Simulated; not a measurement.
# Zn2Cr4S8, a composed functional: a self-consistent calculation at fixed positions

Program: an electronic-structure code (development build), plane waves with its own PAW datasets. The cell is a slab in vacuum. It was generated, and needn't be a real material.

## Input

Lengths are in Å, energies in eV and positions fractional. Keys for the starting density, mixing and convergence are left out.

```yaml
crystal:
  lattice:
    - [6.922488, 0.0, 0.0]
    - [3.462999, -5.995097, 0.0]
    - [0.0, 0.0, 15.770316]
  atoms:
    - { symbol: Zn, position: [0.228346, 0.222639, 0.113896] }
    - { symbol: Zn, position: [0.912006, 0.876668, 0.016526] }
    - { symbol: Cr, position: [0.735392, 0.719345, 0.248494] }
    - { symbol: Cr, position: [0.739312, 0.212457, 0.253233] }
    - { symbol: Cr, position: [0.57602, 0.530837, 0.078782] }
    - { symbol: Cr, position: [0.217962, 0.758518, 0.253635] }
    - { symbol: S, position: [0.3924, 0.395672, 0.164457] }
    - { symbol: S, position: [0.059851, 0.577868, 0.318483] }
    - { symbol: S, position: [0.574385, 0.55979, 0.336583] }
    - { symbol: S, position: [0.586358, 0.067253, 0.329196] }
    - { symbol: S, position: [0.386289, 0.922177, 0.161194] }
    - { symbol: S, position: [0.071912, 0.050911, 0.332577] }
    - { symbol: S, position: [0.868281, 0.430798, 0.165156] }
    - { symbol: S, position: [0.869108, 0.922329, 0.172219] }
kpoints:
  mp_grid: { grid: [3, 3, 1], shift: [0.0, 0.0, 0.0] }
magnetization:
  spin_polarized: false
scf:
  occupations: { method: fermi_dirac }
  lower_state_search: "off"
hamiltonian:
  pseudopotentials: { kind: paw }
  xc: { exchange: r2scan, correlation: pbe }
basis:
  ecutwfc: 500
```

## Result

- Free energy: -27423.2668 eV per cell, -1958.8048 eV per atom (its zero depends on the PAW datasets)
- Energy extrapolated to zero smearing: -27422.9748 eV per cell
- Valence electrons: 128
- k-points at the start of the run: 5
- Spin: not polarised

Electrons near each atom are the smooth valence density's integral over a sphere (radii in Å: Zn 1.40, Cr 1.40, S 1.32). The spheres may overlap, only waves up to 11 Å⁻¹ are summed, and the values aren't ionic charges.

| Atom | Electrons |
|---|---|
| Zn 1 | 11.87 |
| Zn 2 | 10.89 |
| Cr 3 | 13.69 |
| Cr 4 | 13.74 |
| Cr 5 | 13.06 |
| Cr 6 | 13.53 |
| S 7 | 5.50 |
| S 8 | 5.30 |
| S 9 | 5.30 |
| S 10 | 5.28 |
| S 11 | 5.65 |
| S 12 | 5.32 |
| S 13 | 5.63 |
| S 14 | 5.57 |

Long-wave Fourier components of the smooth valence density, as its integral over the cell times exp(-iG·r), in electrons:

| h k l | d, Å | Re | Im |
|---|---|---|---|
| 0 0 1 | 15.770 | 32.6 | -97.3 |
| 0 0 2 | 7.885 | -41.4 | -24.1 |
| 1 1 0 | 5.996 | 14.2 | 2.61 |
| 0 1 0 | 5.995 | -0.75 | 12.0 |
| 1 0 0 | 5.994 | -0.24 | 15.0 |
| 1 1 1 | 5.604 | -0.01 | -8.90 |
| 1 1 -1 | 5.604 | 2.94 | 11.1 |
| 0 1 1 | 5.604 | 5.76 | 3.44 |
| 0 1 -1 | 5.604 | -9.24 | -0.77 |
| 1 0 1 | 5.603 | 10.4 | 5.36 |
| 1 0 -1 | 5.603 | -10.0 | -0.45 |
| 0 0 3 | 5.257 | 5.94 | 13.1 |
| 1 1 2 | 4.773 | -12.4 | 6.17 |
| 1 1 -2 | 4.773 | 2.56 | -2.55 |

This state isn't known to be the ground state.
